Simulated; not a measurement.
# CdCl, r2SCAN: a self-consistent calculation at fixed positions

Program: an electronic-structure code (development build), plane waves with its own PAW datasets. The cell is a known structure type with other elements put in, at an estimated volume. It was generated, and needn't be a real material.

## Input

Lengths are in Å, energies in eV and positions fractional. Keys for the starting density, mixing and convergence are left out.

```yaml
crystal:
  lattice:
    - [0.0, 3.009642, 3.009642]
    - [3.009642, 0.0, 3.009642]
    - [3.009642, 3.009642, 0.0]
  atoms:
    - { symbol: Cd, position: [0.0, 0.0, 0.0] }
    - { symbol: Cl, position: [0.25, 0.25, 0.25] }
kpoints:
  mp_grid: { grid: [5, 5, 5], shift: [0.0, 0.0, 0.0] }
magnetization:
  spin_polarized: false
scf:
  occupations: { method: fermi_dirac, width: 0.0191 }
  lower_state_search: "off"
hamiltonian:
  pseudopotentials: { kind: paw }
  xc: r2scan
basis:
  ecutwfc: 500
```

## Result

- Free energy: -9352.3153 eV per cell, -4676.1576 eV per atom (its zero depends on the PAW datasets)
- Energy extrapolated to zero smearing: -9352.3138 eV per cell
- Valence electrons: 27
- k-points at the start of the run: 10
- Spin: not polarised

Electrons near each atom are the smooth valence density's integral over a sphere (radii in Å: Cd 1.40, Cl 1.28). The spheres may overlap, only waves up to 11 Å⁻¹ are summed, and the values aren't ionic charges.

| Atom | Electrons |
|---|---|
| Cd 1 | 18.67 |
| Cl 2 | 6.27 |

Long-wave Fourier components of the smooth valence density, as its integral over the cell times exp(-iG·r), in electrons:

| h k l | d, Å | Re | Im |
|---|---|---|---|
| 0 0 1 | 3.475 | 14.7 | -4.17 |
| 0 1 0 | 3.475 | 14.7 | -4.17 |
| 1 0 0 | 3.475 | 14.7 | -4.17 |
| 1 1 1 | 3.475 | 14.7 | 4.17 |
| 0 1 1 | 3.010 | 9.98 | 0.00 |
| 1 0 1 | 3.010 | 9.98 | 0.00 |
| 1 1 0 | 3.010 | 9.98 | 0.00 |
| 0 1 -1 | 2.128 | 11.7 | 0.00 |
| 1 0 -1 | 2.128 | 11.7 | 0.00 |
| 1 1 2 | 2.128 | 11.7 | 0.00 |
| 1 2 1 | 2.128 | 11.7 | 0.00 |
| 1 -1 0 | 2.128 | 11.7 | 0.00 |
| 2 1 1 | 2.128 | 11.7 | 0.00 |
| 0 1 2 | 1.815 | 8.16 | 0.93 |

This state isn't known to be the ground state.
